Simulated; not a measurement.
# Au2Hg2I6, revPBE with spin-orbit coupling: a self-consistent calculation at fixed positions

Program: an electronic-structure code (development build), plane waves with its own PAW datasets. The cell is a known structure type with other elements put in, then strained and with its atoms displaced. It was generated, and needn't be a real material.

## Input

Lengths are in Å, energies in eV and positions fractional. Keys for the starting density, mixing and convergence are left out.

```yaml
crystal:
  lattice:
    - [3.307083, 3.79191, 5.99827]
    - [3.405025, -3.987689, 6.073877]
    - [8.555549, -0.107734, 0.073705]
  atoms:
    - { symbol: Au, position: [0.019676, 0.977296, 0.983953] }
    - { symbol: Au, position: [0.495809, 0.528467, 0.507557] }
    - { symbol: Hg, position: [0.735017, 0.740579, 0.755062] }
    - { symbol: Hg, position: [0.303889, 0.275783, 0.226584] }
    - { symbol: I, position: [0.231432, 0.802232, 0.19657] }
    - { symbol: I, position: [0.20674, 0.743462, 0.825954] }
    - { symbol: I, position: [0.708184, 0.235839, 0.798716] }
    - { symbol: I, position: [0.795597, 0.276182, 0.177084] }
    - { symbol: I, position: [0.731117, 0.678663, 0.34518] }
    - { symbol: I, position: [0.310909, 0.246231, 0.653908] }
kpoints:
  mp_grid: { grid: [3, 3, 3], shift: [0.0, 0.0, 0.0] }
magnetization:
  noncollinear: true
  spin_orbit: true
scf:
  occupations: { method: fermi_dirac }
hamiltonian:
  pseudopotentials: { kind: paw_fr }
  xc: revpbe
basis:
  ecutwfc: 420
```

## Result

- Free energy: -99254.9793 eV per cell, -9925.4979 eV per atom (its zero depends on the PAW datasets)
- Energy extrapolated to zero smearing: -99254.8296 eV per cell
- Valence electrons: 180
- k-points at the start of the run: 14
- Spin: spinor wavefunctions, with every site's spin moment under 0.01 μB

Electrons near each atom are the smooth valence density's integral over a sphere (radii in Å: Au 1.40, Hg 1.40, I 1.40). The spheres may overlap, only waves up to 11 Å⁻¹ are summed, and the values aren't ionic charges.

| Atom | Electrons |
|---|---|
| Au 1 | 18.17 |
| Au 2 | 17.92 |
| Hg 3 | 18.42 |
| Hg 4 | 18.40 |
| I 5 | 15.15 |
| I 6 | 15.31 |
| I 7 | 15.02 |
| I 8 | 14.99 |
| I 9 | 15.22 |
| I 10 | 15.00 |

Long-wave Fourier components of the smooth valence density, as its integral over the cell times exp(-iG·r), in electrons:

| h k l | d, Å | Re | Im |
|---|---|---|---|
| 0 0 1 | 7.441 | 9.34 | 2.74 |
| 0 1 0 | 6.585 | -6.94 | 3.54 |
| 1 1 1 | 6.494 | 16.3 | 4.67 |
| 1 0 0 | 6.473 | -9.04 | -1.03 |
| 1 1 0 | 6.006 | 29.2 | 0.90 |
| 0 1 1 | 5.808 | 24.8 | 5.32 |
| 1 0 1 | 5.649 | 26.0 | -8.11 |
| 1 0 -1 | 4.363 | 46.4 | -1.22 |
| 0 1 -1 | 4.360 | 42.5 | -6.93 |
| 1 1 2 | 4.232 | 32.5 | -0.57 |
| 1 2 1 | 4.009 | 31.4 | -12.0 |
| 2 1 1 | 3.907 | 29.9 | -16.9 |
| 1 -1 0 | 3.888 | 32.4 | -20.3 |
| 1 1 -1 | 3.839 | 41.1 | 4.92 |

This state isn't known to be the ground state.
